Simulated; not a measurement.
# Pd2Al4, r2SCAN: a self-consistent calculation at fixed positions

Program: an electronic-structure code (development build), plane waves with its own PAW datasets. The cell is a known structure type with other elements put in, at an estimated volume. It was generated, and needn't be a real material.

## Input

Lengths are in Å, energies in eV and positions fractional. Keys for the starting density, mixing and convergence are left out.

```yaml
crystal:
  lattice:
    - [0.0, 0.0, 5.009757]
    - [3.116075, -3.116075, 2.504879]
    - [3.116075, 3.116075, -2.504879]
  atoms:
    - { symbol: Pd, position: [0.25, 0.0, 0.0] }
    - { symbol: Pd, position: [0.75, 0.0, 0.0] }
    - { symbol: Al, position: [0.6581, 0.5, 0.8162] }
    - { symbol: Al, position: [0.1581, 0.1838, 0.5] }
    - { symbol: Al, position: [0.3419, 0.5, 0.1838] }
    - { symbol: Al, position: [0.8419, 0.8162, 0.5] }
kpoints:
  mp_grid: { grid: [5, 4, 4], shift: [0.5, 0.5, 0.5] }
magnetization:
  spin_polarized: false
scf:
  occupations: { method: fermi_dirac }
  lower_state_search: "off"
hamiltonian:
  pseudopotentials: { kind: paw }
  xc: r2scan
basis:
  ecutwfc: 500
```

## Result

- Free energy: -16136.0029 eV per cell, -2689.3338 eV per atom (its zero depends on the PAW datasets)
- Energy extrapolated to zero smearing: -16135.9574 eV per cell
- Valence electrons: 48
- k-points at the start of the run: 26
- Spin: not polarised

Electrons near each atom are the smooth valence density's integral over a sphere (radii in Å: Pd 1.40, Al 1.40). The spheres may overlap, only waves up to 11 Å⁻¹ are summed, and the values aren't ionic charges.

| Atom | Electrons |
|---|---|
| Pd 1 | 17.71 |
| Pd 2 | 17.71 |
| Al 3 | 2.05 |
| Al 4 | 2.05 |
| Al 5 | 2.05 |
| Al 6 | 2.05 |

Long-wave Fourier components of the smooth valence density, as its integral over the cell times exp(-iG·r), in electrons:

| h k l | d, Å | Re | Im |
|---|---|---|---|
| 0 0 1 | 4.407 | 27.5 | 0.00 |
| 0 1 0 | 4.407 | 27.5 | 0.00 |
| 0 1 1 | 3.116 | 23.1 | 0.00 |
| 0 1 -1 | 3.116 | 23.1 | 0.00 |
| 2 1 -1 | 2.505 | -19.3 | 0.00 |
| 1 0 1 | 2.436 | -0.17 | 0.00 |
| 1 1 1 | 2.436 | 0.16 | 0.00 |
| 1 -1 0 | 2.436 | 0.17 | 0.00 |
| 1 -1 -1 | 2.436 | -0.16 | 0.00 |
| 1 0 -2 | 2.436 | 0.17 | 0.00 |
| 1 1 -2 | 2.436 | -0.17 | 0.00 |
| 1 2 0 | 2.436 | -0.17 | 0.00 |
| 1 2 -1 | 2.436 | 0.17 | 0.00 |
| 0 0 2 | 2.203 | 16.7 | 0.00 |

This state isn't known to be the ground state.
